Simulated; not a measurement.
# BeY, a composed functional: a self-consistent calculation at fixed positions

Program: an electronic-structure code (development build), plane waves with its own PAW datasets. The cell is a known structure type with other elements put in, then strained and with its atoms displaced. It was generated, and needn't be a real material.

## Input

Lengths are in Å, energies in eV and positions fractional. Keys for the starting density, mixing and convergence are left out.

```yaml
crystal:
  lattice:
    - [3.263798, 0.010291, 0.011116]
    - [0.010291, 3.252531, 0.029207]
    - [0.011116, 0.029207, 3.232446]
  atoms:
    - { symbol: Be, position: [0.506665, 0.476798, 0.505649] }
    - { symbol: "Y", position: [0.993176, 0.001766, 0.018514] }
kpoints:
  mp_grid: { grid: [6, 6, 6], shift: [0.0, 0.5, 0.0] }
magnetization:
  spin_polarized: false
scf:
  occupations: { method: gaussian, width: 0.0875 }
  lower_state_search: "off"
hamiltonian:
  pseudopotentials: { kind: paw }
  xc:
    exchange: { pbe: { weight: 1.0, kappa: 0.706, mu: 0.1715 } }
    correlation: { pbe: { weight: 1.0, beta: 0.0848 } }
basis:
  ecutwfc: 420
```

## Result

- Free energy: -3903.4369 eV per cell, -1951.7185 eV per atom (its zero depends on the PAW datasets)
- Energy extrapolated to zero smearing: -3903.4328 eV per cell
- Valence electrons: 13
- k-points at the start of the run: 108
- Spin: not polarised

Electrons near each atom are the smooth valence density's integral over a sphere (radii in Å: Be 1.31, Y 1.40). The spheres may overlap, only waves up to 11 Å⁻¹ are summed, and the values aren't ionic charges.

| Atom | Electrons |
|---|---|
| Be 1 | 1.83 |
| Y 2 | 9.09 |

Long-wave Fourier components of the smooth valence density, as its integral over the cell times exp(-iG·r), in electrons:

| h k l | d, Å | Re | Im |
|---|---|---|---|
| 1 0 0 | 3.264 | 5.02 | 0.28 |
| 0 1 0 | 3.252 | 5.03 | -0.18 |
| 0 0 1 | 3.232 | 4.95 | -0.64 |
| 0 1 1 | 2.313 | 3.80 | -0.43 |
| 1 1 0 | 2.311 | 3.81 | 0.14 |
| 1 0 1 | 2.304 | 3.81 | -0.28 |
| 1 -1 0 | 2.296 | 3.76 | 0.15 |
| 1 0 -1 | 2.289 | 3.73 | 0.56 |
| 0 1 -1 | 2.272 | 3.68 | 0.40 |
| 1 1 1 | 1.896 | 2.65 | -0.22 |
| 1 -1 -1 | 1.879 | 2.58 | 0.43 |
| 1 -1 1 | 1.865 | 2.56 | -0.17 |
| 1 1 -1 | 1.864 | 2.54 | 0.38 |
| 2 0 0 | 1.632 | 1.64 | 0.14 |

This state isn't known to be the ground state.
